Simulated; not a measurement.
# Ca2Ag2F8, r2SCAN: a self-consistent calculation at fixed positions

Program: an electronic-structure code (development build), plane waves with its own PAW datasets. The cell is a known structure type with other elements put in, then strained and with its atoms displaced. It was generated, and needn't be a real material.

## Input

Lengths are in Å, energies in eV and positions fractional. Keys for the starting density, mixing and convergence are left out.

```yaml
crystal:
  lattice:
    - [-0.000162, 5.508258, 0.001621]
    - [5.510013, -0.000162, -0.002677]
    - [2.757494, 2.752492, -5.290819]
  atoms:
    - { symbol: Ca, position: [0.242309, 0.270651, 0.476696] }
    - { symbol: Ca, position: [0.764081, 0.757162, 0.506857] }
    - { symbol: Ag, position: [0.524695, 0.999153, 0.986611] }
    - { symbol: Ag, position: [0.993615, 0.50802, 0.995309] }
    - { symbol: F, position: [0.806796, 0.308903, 0.735329] }
    - { symbol: F, position: [0.287707, 0.419321, 0.771551] }
    - { symbol: F, position: [0.446271, 0.949574, 0.746665] }
    - { symbol: F, position: [0.949734, 0.826772, 0.753319] }
    - { symbol: F, position: [0.697622, 0.571984, 0.25021] }
    - { symbol: F, position: [0.196186, 0.679002, 0.249756] }
    - { symbol: F, position: [0.045375, 0.209719, 0.254849] }
    - { symbol: F, position: [0.540676, 0.015543, 0.263948] }
kpoints:
  mp_grid: { grid: [4, 4, 4], shift: [0.0, 0.0, 0.5] }
magnetization:
  spin_polarized: false
scf:
  occupations: { method: fermi_dirac, width: 0.0108 }
  lower_state_search: "off"
hamiltonian:
  pseudopotentials: { kind: paw }
  xc: r2scan
basis:
  ecutwfc: 500
```

## Result

- Free energy: -25336.7795 eV per cell, -2111.3983 eV per atom (its zero depends on the PAW datasets)
- Energy extrapolated to zero smearing: -25336.7750 eV per cell
- Valence electrons: 114
- k-points at the start of the run: 32
- Spin: not polarised

Electrons near each atom are the smooth valence density's integral over a sphere (radii in Å: Ca 1.40, Ag 1.40, F 0.96). The spheres may overlap, only waves up to 11 Å⁻¹ are summed, and the values aren't ionic charges.

| Atom | Electrons |
|---|---|
| Ca 1 | 8.46 |
| Ca 2 | 8.38 |
| Ag 3 | 18.71 |
| Ag 4 | 18.72 |
| F 5 | 6.81 |
| F 6 | 6.77 |
| F 7 | 6.77 |
| F 8 | 6.79 |
| F 9 | 6.77 |
| F 10 | 6.76 |
| F 11 | 6.79 |
| F 12 | 6.78 |

Long-wave Fourier components of the smooth valence density, as its integral over the cell times exp(-iG·r), in electrons:

| h k l | d, Å | Re | Im |
|---|---|---|---|
| 0 0 1 | 5.290 | 16.4 | 0.96 |
| 0 1 1 | 4.889 | 1.12 | 4.06 |
| 1 0 0 | 4.887 | 1.99 | 2.50 |
| 0 1 0 | 4.885 | 0.00 | 1.27 |
| 1 0 1 | 4.885 | -2.05 | 1.49 |
| 1 -1 0 | 3.896 | -24.0 | 4.48 |
| 1 1 1 | 3.895 | -25.7 | 2.75 |
| 1 -1 -1 | 3.139 | -37.8 | 1.53 |
| 1 1 2 | 3.137 | -36.8 | -1.09 |
| 1 1 0 | 3.136 | -40.3 | 1.81 |
| 1 -1 1 | 3.135 | -33.1 | -0.79 |
| 0 1 2 | 2.972 | 0.93 | 1.54 |
| 1 0 -1 | 2.971 | 0.69 | 1.22 |
| 1 0 2 | 2.969 | 4.07 | 0.81 |

This state isn't known to be the ground state.
